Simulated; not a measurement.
# LaP, PBE with spin-orbit coupling: a self-consistent calculation at fixed positions

Program: an electronic-structure code (development build), plane waves with its own PAW datasets. The cell matches entry 9008659 of the Crystallography Open Database, at 0.981 times its volume per atom.

## Input

Lengths are in Å, energies in eV and positions fractional. Keys for the starting density, mixing and convergence are left out.

```yaml
crystal:
  lattice:
    - [0.0, 2.98769656, 2.98769656]
    - [2.98769656, 0.0, 2.98769656]
    - [2.98769656, 2.98769656, 0.0]
  atoms:
    - { symbol: La, position: [0.0, 0.0, 0.0] }
    - { symbol: P, position: [0.5, 0.5, 0.5] }
kpoints:
  mp_grid: { grid: [5, 5, 5], shift: [0.0, 0.0, 0.0] }
magnetization:
  noncollinear: true
  spin_orbit: true
scf:
  occupations: { method: fermi_dirac }
hamiltonian:
  pseudopotentials: { kind: paw_fr }
  xc: pbe
basis:
  ecutwfc: 420
```

## Result

- Free energy: -7014.2501 eV per cell, -3507.1251 eV per atom (its zero depends on the PAW datasets)
- Energy extrapolated to zero smearing: -7014.2397 eV per cell
- Valence electrons: 16
- k-points at the start of the run: 10
- Spin: spinor wavefunctions, with every site's spin moment under 0.01 μB

Electrons near each atom are the smooth valence density's integral over a sphere (radii in Å: La 1.40, P 1.39). The spheres may overlap, only waves up to 11 Å⁻¹ are summed, and the values aren't ionic charges.

| Atom | Electrons |
|---|---|
| La 1 | 8.21 |
| P 2 | 4.56 |

Long-wave Fourier components of the smooth valence density, as its integral over the cell times exp(-iG·r), in electrons:

| h k l | d, Å | Re | Im |
|---|---|---|---|
| 0 0 1 | 3.450 | 2.53 | 0.00 |
| 0 1 0 | 3.450 | 2.53 | 0.00 |
| 1 0 0 | 3.450 | 2.53 | 0.00 |
| 1 1 1 | 3.450 | 2.53 | 0.00 |
| 0 1 1 | 2.988 | 5.81 | 0.00 |
| 1 0 1 | 2.988 | 5.81 | 0.00 |
| 1 1 0 | 2.988 | 5.81 | 0.00 |
| 0 1 -1 | 2.113 | 2.18 | 0.00 |
| 1 0 -1 | 2.113 | 2.18 | 0.00 |
| 1 1 2 | 2.113 | 2.18 | 0.00 |
| 1 2 1 | 2.113 | 2.18 | 0.00 |
| 1 -1 0 | 2.113 | 2.18 | 0.00 |
| 2 1 1 | 2.113 | 2.18 | 0.00 |
| 1 2 2 | 1.802 | 0.90 | 0.00 |

This state isn't known to be the ground state.
